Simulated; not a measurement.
# TiB2, a composed functional: a self-consistent calculation at fixed positions

Program: an electronic-structure code (development build), plane waves with its own PAW datasets. The cell is a known structure type with other elements put in, then strained and with its atoms displaced. It was generated, and needn't be a real material.

## Input

Lengths are in Å, energies in eV and positions fractional. Keys for the starting density, mixing and convergence are left out.

```yaml
crystal:
  lattice:
    - [1.50832, 2.618173, -0.033994]
    - [-1.463743, 2.592437, -0.046164]
    - [0.012868, -0.048935, 3.09528]
  atoms:
    - { symbol: Ti, position: [0.988419, 0.999479, 0.002411], spin: 1.0 }
    - { symbol: B, position: [0.33187, 0.354203, 0.521893] }
    - { symbol: B, position: [0.692604, 0.682115, 0.532011] }
kpoints:
  mp_grid: { grid: [4, 4, 4], shift: [0, 0, 0] }
magnetization:
  spin_polarized: true
scf:
  occupations: { method: fermi_dirac }
hamiltonian:
  pseudopotentials: { kind: paw }
  xc:
    exchange: pbe
    correlation: pbe
    exx: [{ coeff: 0.186, omega: 0.59 }, { coeff: 0.089 }]
basis:
  ecutwfc: 420
```

## Result

The hybrid ran on the mesh above. Its free energy and density were then corrected to a 7×7×6 mesh, by adding the change that a PBE run showed between the two meshes.

- Free energy: -2814.3329 eV per cell, -938.1110 eV per atom (its zero depends on the PAW datasets)
- Valence electrons: 18
- k-points at the start of the run: 36
- Spin: collinear, with every site's spin moment under 0.01 μB

Electrons near each atom are the smooth valence density's integral over a sphere (radii in Å: Ti 1.40, B 1.15). The spheres may overlap, only waves up to 11 Å⁻¹ are summed, and the values aren't ionic charges.

| Atom | Electrons |
|---|---|
| Ti 1 | 11.72 |
| B 2 | 3.61 |
| B 3 | 3.62 |

Long-wave Fourier components of the smooth valence density, as its integral over the cell times exp(-iG·r), in electrons:

| h k l | d, Å | Re | Im |
|---|---|---|---|
| 0 0 1 | 3.094 | 4.58 | 0.42 |
| 1 1 0 | 2.604 | 5.14 | 0.76 |
| 1 0 0 | 2.601 | 5.45 | 0.55 |
| 0 1 0 | 2.562 | 5.18 | 0.16 |
| 1 1 -1 | 2.024 | 5.49 | 0.42 |
| 1 0 -1 | 1.999 | 5.23 | 0.46 |
| 0 1 -1 | 1.996 | 5.36 | 0.12 |
| 1 0 1 | 1.983 | 5.07 | 0.16 |
| 1 1 1 | 1.962 | 5.19 | 0.04 |
| 0 1 1 | 1.952 | 5.05 | -0.20 |
| 0 0 2 | 1.547 | 3.37 | -0.21 |
| 2 1 0 | 1.510 | 3.07 | 0.40 |
| 1 2 0 | 1.488 | 2.97 | 0.18 |
| 1 -1 0 | 1.486 | 2.94 | 0.20 |

This state isn't known to be the ground state.
